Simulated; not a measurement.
# Y3Na3S6, r2SCAN: a self-consistent calculation at fixed positions

Program: an electronic-structure code (development build), plane waves with its own PAW datasets. The cell is a slab in vacuum. It was generated, and needn't be a real material.

## Input

Lengths are in Å, energies in eV and positions fractional. Keys for the starting density, mixing and convergence are left out.

```yaml
crystal:
  lattice:
    - [3.915306, 0.0, 0.0]
    - [-0.061936, 8.046006, 0.0]
    - [0.0, 0.0, 22.85139764]
  atoms:
    - { symbol: "Y", position: [0.768112, 0.376855, 0.37308492] }
    - { symbol: "Y", position: [0.262268, 0.122091, 0.49727778] }
    - { symbol: "Y", position: [0.782061, 0.904105, 0.61802434] }
    - { symbol: Na, position: [0.759636, 0.877308, 0.37653264] }
    - { symbol: Na, position: [0.270203, 0.628861, 0.49963904] }
    - { symbol: Na, position: [0.752981, 0.383733, 0.61913149] }
    - { symbol: S, position: [0.233956, 0.606396, 0.3719685] }
    - { symbol: S, position: [0.763161, 0.363733, 0.49619131] }
    - { symbol: S, position: [0.279326, 0.109666, 0.6162723] }
    - { symbol: S, position: [0.283479, 0.132727, 0.37564949] }
    - { symbol: S, position: [0.756433, 0.901075, 0.50011913] }
    - { symbol: S, position: [0.229752, 0.656954, 0.62803151] }
kpoints:
  mp_grid: { grid: [5, 3, 1], shift: [0.5, 0.0, 0.0] }
magnetization:
  spin_polarized: false
scf:
  occupations: { method: fermi_dirac, width: 0.0552 }
  lower_state_search: "off"
hamiltonian:
  pseudopotentials: { kind: paw }
  xc: r2scan
efield:
  axis: 3
  dipole_correction: true
basis:
  ecutwfc: 500
```

## Result

- Free energy: -21503.0023 eV per cell, -1791.9169 eV per atom (its zero depends on the PAW datasets)
- Energy extrapolated to zero smearing: -21503.0023 eV per cell
- Valence electrons: 96
- k-points at the start of the run: 8
- Spin: not polarised

Electrons near each atom are the smooth valence density's integral over a sphere (radii in Å: Y 1.40, Na 1.40, S 1.32). The spheres may overlap, only waves up to 11 Å⁻¹ are summed, and the values aren't ionic charges.

| Atom | Electrons |
|---|---|
| Y 1 | 8.77 |
| Y 2 | 8.86 |
| Y 3 | 8.88 |
| Na 4 | 8.24 |
| Na 5 | 8.25 |
| Na 6 | 8.22 |
| S 7 | 5.38 |
| S 8 | 5.41 |
| S 9 | 5.52 |
| S 10 | 5.41 |
| S 11 | 5.49 |
| S 12 | 5.32 |

Long-wave Fourier components of the smooth valence density, as its integral over the cell times exp(-iG·r), in electrons:

| h k l | d, Å | Re | Im |
|---|---|---|---|
| 0 0 1 | 22.851 | -76.9 | -1.16 |
| 0 0 2 | 11.426 | 32.2 | 0.75 |
| 0 1 0 | 8.046 | 3.16 | -1.85 |
| 0 0 3 | 7.617 | 10.0 | 1.12 |
| 0 1 1 | 7.589 | -5.15 | 4.43 |
| 0 1 -1 | 7.589 | -1.19 | -0.71 |
| 0 1 2 | 6.579 | 5.14 | -5.11 |
| 0 1 -2 | 6.579 | 0.56 | 1.72 |
| 0 0 4 | 5.713 | -26.2 | -2.67 |
| 0 1 3 | 5.532 | -2.68 | 3.38 |
| 0 1 -3 | 5.532 | -0.76 | -1.21 |
| 0 1 4 | 4.658 | -0.45 | -0.63 |
| 0 1 -4 | 4.658 | 0.27 | 0.39 |
| 0 0 5 | 4.570 | 12.3 | 2.11 |

This state isn't known to be the ground state.
